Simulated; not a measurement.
# Y3Pd3Tl3, a composed functional: a self-consistent calculation at fixed positions

Program: an electronic-structure code (development build), plane waves with its own PAW datasets. The cell is a known structure type with other elements put in, at an estimated volume. It was generated, and needn't be a real material.

## Input

Lengths are in Å, energies in eV and positions fractional. Keys for the starting density, mixing and convergence are left out.

```yaml
crystal:
  lattice:
    - [3.842456, 6.655327, 0.0]
    - [-3.842456, 6.655327, 0.0]
    - [0.0, 0.0, 3.841956]
  atoms:
    - { symbol: "Y", position: [0.6, 0.4, 0.5] }
    - { symbol: "Y", position: [0.4, 0.0, 0.5] }
    - { symbol: "Y", position: [0.0, 0.6, 0.5] }
    - { symbol: Pd, position: [0.0, 0.0, 0.5] }
    - { symbol: Pd, position: [0.3333, 0.3334, 0.0] }
    - { symbol: Pd, position: [0.6667, 0.6666, 0.0] }
    - { symbol: Tl, position: [0.26, 0.74, 0.0] }
    - { symbol: Tl, position: [0.74, 0.0, 0.0] }
    - { symbol: Tl, position: [0.0, 0.26, 0.0] }
kpoints:
  mp_grid: { grid: [2, 2, 3], shift: [0, 0, 0] }
magnetization:
  spin_polarized: false
scf:
  occupations: { method: fermi_dirac, width: 0.0854 }
hamiltonian:
  pseudopotentials: { kind: paw }
  xc:
    exchange: hjs_pbesol
    correlation: pbesol
    exx: { coeff: 0.183, omega: 0.204 }
basis:
  ecutwfc: 420
```

## Result

The hybrid ran on the mesh above. Its free energy and density were then corrected to a 3×3×5 mesh, by adding the change that a PBEsol run showed between the two meshes.

- Free energy: -66173.7447 eV per cell, -7352.6383 eV per atom (its zero depends on the PAW datasets)
- Valence electrons: 126
- k-points at the start of the run: 6
- Spin: not polarised

Electrons near each atom are the smooth valence density's integral over a sphere (radii in Å: Y 1.40, Pd 1.40, Tl 1.40). The spheres may overlap, only waves up to 11 Å⁻¹ are summed, and the values aren't ionic charges.

| Atom | Electrons |
|---|---|
| Y 1 | 8.80 |
| Y 2 | 8.80 |
| Y 3 | 8.80 |
| Pd 4 | 17.47 |
| Pd 5 | 17.38 |
| Pd 6 | 17.38 |
| Tl 7 | 11.47 |
| Tl 8 | 11.48 |
| Tl 9 | 11.47 |

Long-wave Fourier components of the smooth valence density, as its integral over the cell times exp(-iG·r), in electrons:

| h k l | d, Å | Re | Im |
|---|---|---|---|
| 0 1 0 | 6.655 | 4.21 | 0.00 |
| 1 0 0 | 6.655 | 4.22 | 0.00 |
| 1 1 0 | 6.655 | 4.22 | 0.00 |
| 1 -1 0 | 3.842 | 22.8 | 4.29 |
| 1 2 0 | 3.842 | 22.8 | 4.29 |
| 2 1 0 | 3.842 | 22.8 | -4.29 |
| 0 0 1 | 3.842 | 19.9 | 0.00 |
| 0 2 0 | 3.328 | 1.81 | 0.00 |
| 2 0 0 | 3.328 | 1.79 | 0.00 |
| 2 2 0 | 3.328 | 1.79 | 0.00 |
| 0 1 1 | 3.327 | -15.0 | 0.00 |
| 0 1 -1 | 3.327 | -15.0 | 0.00 |
| 1 0 1 | 3.327 | -15.0 | 0.00 |
| 1 0 -1 | 3.327 | -15.0 | 0.00 |

This state isn't known to be the ground state.
